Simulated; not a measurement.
# CaTiO3, BLYP: a self-consistent calculation at fixed positions

Program: an electronic-structure code (development build), plane waves with its own PAW datasets. The cell matches entry 1011211 of the Crystallography Open Database, at 0.962 times its volume per atom.

## Input

Lengths are in Å, energies in eV and positions fractional. Keys for the starting density, mixing and convergence are left out.

```yaml
crystal:
  lattice:
    - [3.74645048, 0.0, 0.0]
    - [0.0, 3.74645048, 0.0]
    - [0.0, 0.0, 3.74645048]
  atoms:
    - { symbol: Ca, position: [0.0, 0.0, 0.0] }
    - { symbol: Ti, position: [0.5, 0.5, 0.5] }
    - { symbol: O, position: [0.5, 0.5, 0.0] }
    - { symbol: O, position: [0.0, 0.5, 0.5] }
    - { symbol: O, position: [0.5, 0.0, 0.5] }
kpoints:
  mp_grid: { grid: [5, 5, 5], shift: [0.0, 0.0, 0.0] }
magnetization:
  spin_polarized: false
scf:
  occupations: { method: fermi_dirac }
  lower_state_search: "off"
hamiltonian:
  pseudopotentials: { kind: paw }
  xc: blyp
basis:
  ecutwfc: 420
```

## Result

- Free energy: -6044.6430 eV per cell, -1208.9286 eV per atom (its zero depends on the PAW datasets)
- Energy extrapolated to zero smearing: -6044.6430 eV per cell
- Valence electrons: 40
- k-points at the start of the run: 10
- Spin: not polarised

Electrons near each atom are the smooth valence density's integral over a sphere (radii in Å: Ca 1.40, Ti 1.40, O 0.95). The spheres may overlap, only waves up to 11 Å⁻¹ are summed, and the values aren't ionic charges.

| Atom | Electrons |
|---|---|
| Ca 1 | 8.44 |
| Ti 2 | 12.92 |
| O 3 | 5.84 |
| O 4 | 5.84 |
| O 5 | 5.84 |

Long-wave Fourier components of the smooth valence density, as its integral over the cell times exp(-iG·r), in electrons:

| h k l | d, Å | Re | Im |
|---|---|---|---|
| 0 0 1 | 3.747 | -6.85 | 0.00 |
| 0 1 0 | 3.747 | -6.85 | 0.00 |
| 1 0 0 | 3.747 | -6.85 | 0.00 |
| 0 1 1 | 2.649 | 7.34 | 0.00 |
| 0 1 -1 | 2.649 | 7.34 | 0.00 |
| 1 0 1 | 2.649 | 7.34 | 0.00 |
| 1 0 -1 | 2.649 | 7.34 | 0.00 |
| 1 1 0 | 2.649 | 7.34 | 0.00 |
| 1 -1 0 | 2.649 | 7.34 | 0.00 |
| 1 1 1 | 2.163 | 8.96 | 0.00 |
| 1 1 -1 | 2.163 | 8.96 | 0.00 |
| 1 -1 1 | 2.163 | 8.96 | 0.00 |
| 1 -1 -1 | 2.163 | 8.96 | 0.00 |
| 0 0 2 | 1.873 | 16.0 | 0.00 |

This state isn't known to be the ground state.
